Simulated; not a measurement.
# Ge8O15, PBE: a self-consistent calculation at fixed positions

Program: an electronic-structure code (development build), plane waves with its own PAW datasets. The cell is a crystal's, with a point defect. It was generated, and needn't be a real material.

## Input

Lengths are in Å, energies in eV and positions fractional. Keys for the starting density, mixing and convergence are left out.

```yaml
crystal:
  lattice:
    - [4.41752895, 4.41752895, 0.0]
    - [-4.41752895, 4.41752895, 0.0]
    - [0.0, 0.0, 5.83113822]
  atoms:
    - { symbol: Ge, position: [0.0, 0.0, 0.0], spin: 0.3333 }
    - { symbol: Ge, position: [0.0, 0.0, 0.5], spin: 0.3333 }
    - { symbol: Ge, position: [0.5, 0.5, 0.0] }
    - { symbol: Ge, position: [0.5, 0.5, 0.5] }
    - { symbol: Ge, position: [0.5, 0.0, 0.25] }
    - { symbol: Ge, position: [0.5, 0.0, 0.75] }
    - { symbol: Ge, position: [0.0, 0.5, 0.25] }
    - { symbol: Ge, position: [0.0, 0.5, 0.75], spin: 0.3333 }
    - { symbol: O, position: [0.304, 0.0, 0.0] }
    - { symbol: O, position: [0.304, 0.0, 0.5] }
    - { symbol: O, position: [0.804, 0.5, 0.0] }
    - { symbol: O, position: [0.804, 0.5, 0.5] }
    - { symbol: O, position: [0.696, 0.0, 0.0] }
    - { symbol: O, position: [0.696, 0.0, 0.5] }
    - { symbol: O, position: [0.196, 0.5, 0.0] }
    - { symbol: O, position: [0.196, 0.5, 0.5] }
    - { symbol: O, position: [0.5, 0.696, 0.25] }
    - { symbol: O, position: [0.5, 0.696, 0.75] }
    - { symbol: O, position: [0.0, 0.196, 0.25] }
    - { symbol: O, position: [0.0, 0.196, 0.75] }
    - { symbol: O, position: [0.5, 0.304, 0.25] }
    - { symbol: O, position: [0.5, 0.304, 0.75] }
    - { symbol: O, position: [0.0, 0.804, 0.25] }
kpoints:
  mp_grid: { grid: [3, 3, 3], shift: [0.0, 0.0, 0.5] }
magnetization:
  spin_polarized: true
scf:
  occupations: { method: gaussian, width: 0.0237 }
hamiltonian:
  pseudopotentials: { kind: paw }
  xc: pbe
basis:
  ecutwfc: 420
total_charge: 1
```

## Result

- Free energy: -42878.5912 eV per cell, -1864.2866 eV per atom (its zero depends on the PAW datasets)
- Energy extrapolated to zero smearing: -42878.5912 eV per cell
- Valence electrons: 201
- k-points at the start of the run: 8
- Spin: collinear

Electrons near each atom are the smooth valence density's integral over a sphere (radii in Å: Ge 1.40, O 0.95). The spheres may overlap, only waves up to 11 Å⁻¹ are summed, and the values aren't ionic charges. The spin moments are the program's own, from other spheres that don't overlap.

| Atom | Electrons | Spin moment, μB |
|---|---|---|
| Ge 1 | 13.95 | 0.02 |
| Ge 2 | 13.95 | 0.02 |
| Ge 3 | 14.29 | 0.00 |
| Ge 4 | 14.29 | 0.00 |
| Ge 5 | 14.28 | 0.00 |
| Ge 6 | 14.30 | 0.00 |
| Ge 7 | 14.29 | 0.00 |
| Ge 8 | 13.93 | 0.01 |
| O 9 | 5.78 | 0.02 |
| O 10 | 5.78 | 0.02 |
| O 11 | 5.78 | 0.02 |
| O 12 | 5.78 | 0.02 |
| O 13 | 5.78 | 0.02 |
| O 14 | 5.78 | 0.02 |
| O 15 | 5.78 | 0.02 |
| O 16 | 5.78 | 0.02 |
| O 17 | 5.80 | 0.00 |
| O 18 | 5.80 | 0.00 |
| O 19 | 5.80 | 0.00 |
| O 20 | 5.77 | 0.04 |
| O 21 | 5.79 | 0.02 |
| O 22 | 5.80 | 0.00 |
| O 23 | 5.78 | 0.01 |

Long-wave Fourier components of the smooth valence density, as its integral over the cell times exp(-iG·r), in electrons:

| h k l | d, Å | Re | Im |
|---|---|---|---|
| 0 1 0 | 6.247 | -1.88 | -5.35 |
| 1 0 0 | 6.247 | -5.72 | 0.00 |
| 0 0 1 | 5.831 | 0.00 | -5.63 |
| 1 1 0 | 4.418 | -1.72 | -5.03 |
| 1 -1 0 | 4.418 | -1.72 | 5.03 |
| 0 1 1 | 4.263 | 4.99 | -1.75 |
| 0 1 -1 | 4.263 | -4.99 | 1.75 |
| 1 0 1 | 4.263 | 0.00 | -5.30 |
| 1 0 -1 | 4.263 | 0.00 | 5.30 |
| 1 1 1 | 3.521 | 4.59 | -1.62 |
| 1 1 -1 | 3.521 | -4.59 | 1.62 |
| 1 -1 1 | 3.521 | -4.59 | -1.62 |
| 1 -1 -1 | 3.521 | 4.59 | 1.62 |
| 0 2 0 | 3.124 | 88.5 | -2.93 |

This state isn't known to be the ground state.
